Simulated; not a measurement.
# Cs2FeCl6Sb, PBE: a self-consistent calculation at fixed positions

Program: an electronic-structure code (development build), plane waves with its own PAW datasets. The cell is a known structure type with other elements put in, at an estimated volume. It was generated, and needn't be a real material.

## Input

Lengths are in Å, energies in eV and positions fractional. Keys for the starting density, mixing and convergence are left out.

```yaml
crystal:
  lattice:
    - [0.0, 5.261635, 5.261635]
    - [5.261635, 0.0, 5.261635]
    - [5.261635, 5.261635, 0.0]
  atoms:
    - { symbol: Cs, position: [0.75, 0.75, 0.75] }
    - { symbol: Cs, position: [0.25, 0.25, 0.25] }
    - { symbol: Fe, position: [0.0, 0.0, 0.0] }
    - { symbol: Cl, position: [0.7696, 0.7696, 0.2304] }
    - { symbol: Cl, position: [0.2304, 0.2304, 0.7696] }
    - { symbol: Cl, position: [0.2304, 0.7696, 0.7696] }
    - { symbol: Cl, position: [0.7696, 0.2304, 0.2304] }
    - { symbol: Cl, position: [0.7696, 0.2304, 0.7696] }
    - { symbol: Cl, position: [0.2304, 0.7696, 0.2304] }
    - { symbol: Sb, position: [0.5, 0.5, 0.5] }
kpoints:
  mp_grid: { grid: [3, 3, 3], shift: [0.0, 0.0, 0.0] }
magnetization:
  spin_polarized: false
scf:
  occupations: { method: fermi_dirac }
  lower_state_search: "off"
hamiltonian:
  pseudopotentials: { kind: paw }
  xc: pbe
basis:
  ecutwfc: 420
```

## Result

- Free energy: -28794.0872 eV per cell, -2879.4087 eV per atom (its zero depends on the PAW datasets)
- Energy extrapolated to zero smearing: -28793.9058 eV per cell
- Valence electrons: 91
- k-points at the start of the run: 4
- Spin: not polarised

Electrons near each atom are the smooth valence density's integral over a sphere (radii in Å: Cs 1.40, Fe 1.40, Cl 1.28, Sb 1.40). The spheres may overlap, only waves up to 11 Å⁻¹ are summed, and the values aren't ionic charges.

| Atom | Electrons |
|---|---|
| Cs 1 | 6.67 |
| Cs 2 | 6.67 |
| Fe 3 | 15.44 |
| Cl 4 | 6.20 |
| Cl 5 | 6.20 |
| Cl 6 | 6.20 |
| Cl 7 | 6.20 |
| Cl 8 | 6.20 |
| Cl 9 | 6.20 |
| Sb 10 | 12.71 |

Long-wave Fourier components of the smooth valence density, as its integral over the cell times exp(-iG·r), in electrons:

| h k l | d, Å | Re | Im |
|---|---|---|---|
| 0 0 1 | 6.076 | 6.24 | 0.00 |
| 0 1 0 | 6.076 | 6.24 | 0.00 |
| 1 0 0 | 6.076 | 6.24 | 0.00 |
| 1 1 1 | 6.076 | 6.24 | 0.00 |
| 0 1 1 | 5.262 | 25.7 | 0.00 |
| 1 0 1 | 5.262 | 25.7 | 0.00 |
| 1 1 0 | 5.262 | 25.7 | 0.00 |
| 0 1 -1 | 3.720 | 22.7 | 0.00 |
| 1 0 -1 | 3.720 | 22.7 | 0.00 |
| 1 1 2 | 3.720 | 22.7 | 0.00 |
| 1 2 1 | 3.720 | 22.7 | 0.00 |
| 1 -1 0 | 3.720 | 22.7 | 0.00 |
| 2 1 1 | 3.720 | 22.7 | 0.00 |
| 0 1 2 | 3.173 | 1.69 | 0.00 |

This state isn't known to be the ground state.
